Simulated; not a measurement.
# Mg6Na2Ni2, PBE: a self-consistent calculation at fixed positions

Program: an electronic-structure code (development build), plane waves with its own PAW datasets. The cell is a known structure type with other elements put in, at an estimated volume. It was generated, and needn't be a real material.

## Input

Lengths are in Å, energies in eV and positions fractional. Keys for the starting density, mixing and convergence are left out.

```yaml
crystal:
  lattice:
    - [3.263774, 0.0, 0.0]
    - [1.631887, -5.424038, 0.0]
    - [0.0, 0.0, -7.982852]
  atoms:
    - { symbol: Mg, position: [0.9251, 0.1498, 0.75] }
    - { symbol: Mg, position: [0.0749, 0.8502, 0.25] }
    - { symbol: Mg, position: [0.6245, 0.751, 0.9431] }
    - { symbol: Mg, position: [0.3755, 0.249, 0.4431] }
    - { symbol: Mg, position: [0.3755, 0.249, 0.0569] }
    - { symbol: Mg, position: [0.6245, 0.751, 0.5569] }
    - { symbol: Na, position: [0.2558, 0.4884, 0.75] }
    - { symbol: Na, position: [0.7442, 0.5116, 0.25] }
    - { symbol: Ni, position: [0.0, 0.0, 0.0] }
    - { symbol: Ni, position: [0.0, 0.0, 0.5] }
kpoints:
  mp_grid: { grid: [6, 4, 3], shift: [0.5, 0.5, 0.5] }
magnetization:
  spin_polarized: false
scf:
  occupations: { method: fermi_dirac }
  lower_state_search: "off"
hamiltonian:
  pseudopotentials: { kind: paw }
  xc: pbe
basis:
  ecutwfc: 420
```

## Result

- Free energy: -26184.7024 eV per cell, -2618.4702 eV per atom (its zero depends on the PAW datasets)
- Energy extrapolated to zero smearing: -26184.6507 eV per cell
- Valence electrons: 114
- k-points at the start of the run: 24
- Spin: not polarised

Electrons near each atom are the smooth valence density's integral over a sphere (radii in Å: Mg 1.40, Na 1.40, Ni 1.38). The spheres may overlap, only waves up to 11 Å⁻¹ are summed, and the values aren't ionic charges.

| Atom | Electrons |
|---|---|
| Mg 1 | 9.65 |
| Mg 2 | 9.65 |
| Mg 3 | 9.60 |
| Mg 4 | 9.60 |
| Mg 5 | 9.60 |
| Mg 6 | 9.60 |
| Na 7 | 8.77 |
| Na 8 | 8.77 |
| Ni 9 | 18.30 |
| Ni 10 | 18.30 |

Long-wave Fourier components of the smooth valence density, as its integral over the cell times exp(-iG·r), in electrons:

| h k l | d, Å | Re | Im |
|---|---|---|---|
| 0 1 0 | 5.424 | 27.7 | 0.00 |
| 0 1 1 | 4.486 | 2.87 | 0.00 |
| 0 1 -1 | 4.486 | -2.87 | 0.00 |
| 0 0 2 | 3.991 | 24.3 | 0.00 |
| 0 1 2 | 3.215 | 33.4 | 0.00 |
| 0 1 -2 | 3.215 | 33.4 | 0.00 |
| 1 0 0 | 3.125 | 20.0 | 0.00 |
| 1 1 0 | 3.125 | 20.0 | 0.00 |
| 1 0 1 | 2.910 | -0.28 | 0.00 |
| 1 0 -1 | 2.910 | 0.28 | 0.00 |
| 1 1 1 | 2.910 | 0.28 | 0.00 |
| 1 1 -1 | 2.910 | -0.28 | 0.00 |
| 0 2 0 | 2.712 | 7.24 | 0.00 |
| 0 2 1 | 2.568 | 10.6 | 0.00 |

This state isn't known to be the ground state.
